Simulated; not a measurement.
# Fe2O4Ag2, PBE: a self-consistent calculation at fixed positions

Program: an electronic-structure code (development build), plane waves with its own PAW datasets. The cell matches entry 2105341 of the Crystallography Open Database, at 1.044 times its volume per atom.

## Input

Lengths are in Å, energies in eV and positions fractional. Keys for the starting density, mixing and convergence are left out.

```yaml
crystal:
  lattice:
    - [1.541413, 2.669805, 0.0]
    - [-1.541413, 2.669805, 0.0]
    - [0.0, 0.0, 12.573753]
  atoms:
    - { symbol: Fe, position: [0.0, 0.0, 0.0] }
    - { symbol: Fe, position: [0.0, 0.0, 0.5] }
    - { symbol: O, position: [0.3333, 0.3334, 0.0833] }
    - { symbol: O, position: [0.6666, 0.6667, 0.5833] }
    - { symbol: O, position: [0.3333, 0.3334, 0.4167] }
    - { symbol: O, position: [0.6667, 0.6667, 0.9167] }
    - { symbol: Ag, position: [0.3333, 0.3334, 0.25] }
    - { symbol: Ag, position: [0.6666, 0.6667, 0.75] }
kpoints:
  mp_grid: { grid: [7, 7, 2], shift: [0.0, 0.0, 0.0] }
magnetization:
  spin_polarized: false
scf:
  occupations: { method: fermi_dirac }
  lower_state_search: "off"
hamiltonian:
  pseudopotentials: { kind: paw }
  xc: pbe
basis:
  ecutwfc: 420
```

## Result

- Free energy: -26407.0883 eV per cell, -3300.8860 eV per atom (its zero depends on the PAW datasets)
- Energy extrapolated to zero smearing: -26406.8887 eV per cell
- Valence electrons: 94
- k-points at the start of the run: 50
- Spin: not polarised

Electrons near each atom are the smooth valence density's integral over a sphere (radii in Å: Fe 1.40, O 0.95, Ag 1.40). The spheres may overlap, only waves up to 11 Å⁻¹ are summed, and the values aren't ionic charges.

| Atom | Electrons |
|---|---|
| Fe 1 | 15.81 |
| Fe 2 | 15.81 |
| O 3 | 5.58 |
| O 4 | 5.59 |
| O 5 | 5.59 |
| O 6 | 5.58 |
| Ag 7 | 18.08 |
| Ag 8 | 18.08 |

Long-wave Fourier components of the smooth valence density, as its integral over the cell times exp(-iG·r), in electrons:

| h k l | d, Å | Re | Im |
|---|---|---|---|
| 0 0 2 | 6.287 | 6.20 | 0.00 |
| 0 0 4 | 3.143 | 40.2 | 0.00 |
| 0 1 0 | 2.670 | 1.55 | 0.01 |
| 1 0 0 | 2.670 | 1.55 | 0.00 |
| 1 1 0 | 2.670 | 1.56 | 0.00 |
| 0 1 1 | 2.612 | -26.4 | 0.01 |
| 0 1 -1 | 2.612 | 26.4 | -0.01 |
| 1 0 1 | 2.612 | -26.4 | -0.01 |
| 1 0 -1 | 2.612 | 26.4 | 0.01 |
| 1 1 1 | 2.612 | 26.4 | 0.00 |
| 1 1 -1 | 2.612 | -26.4 | 0.00 |
| 0 1 2 | 2.457 | 26.8 | 0.00 |
| 0 1 -2 | 2.457 | 26.8 | 0.00 |
| 1 0 2 | 2.457 | 26.8 | 0.00 |

This state isn't known to be the ground state.
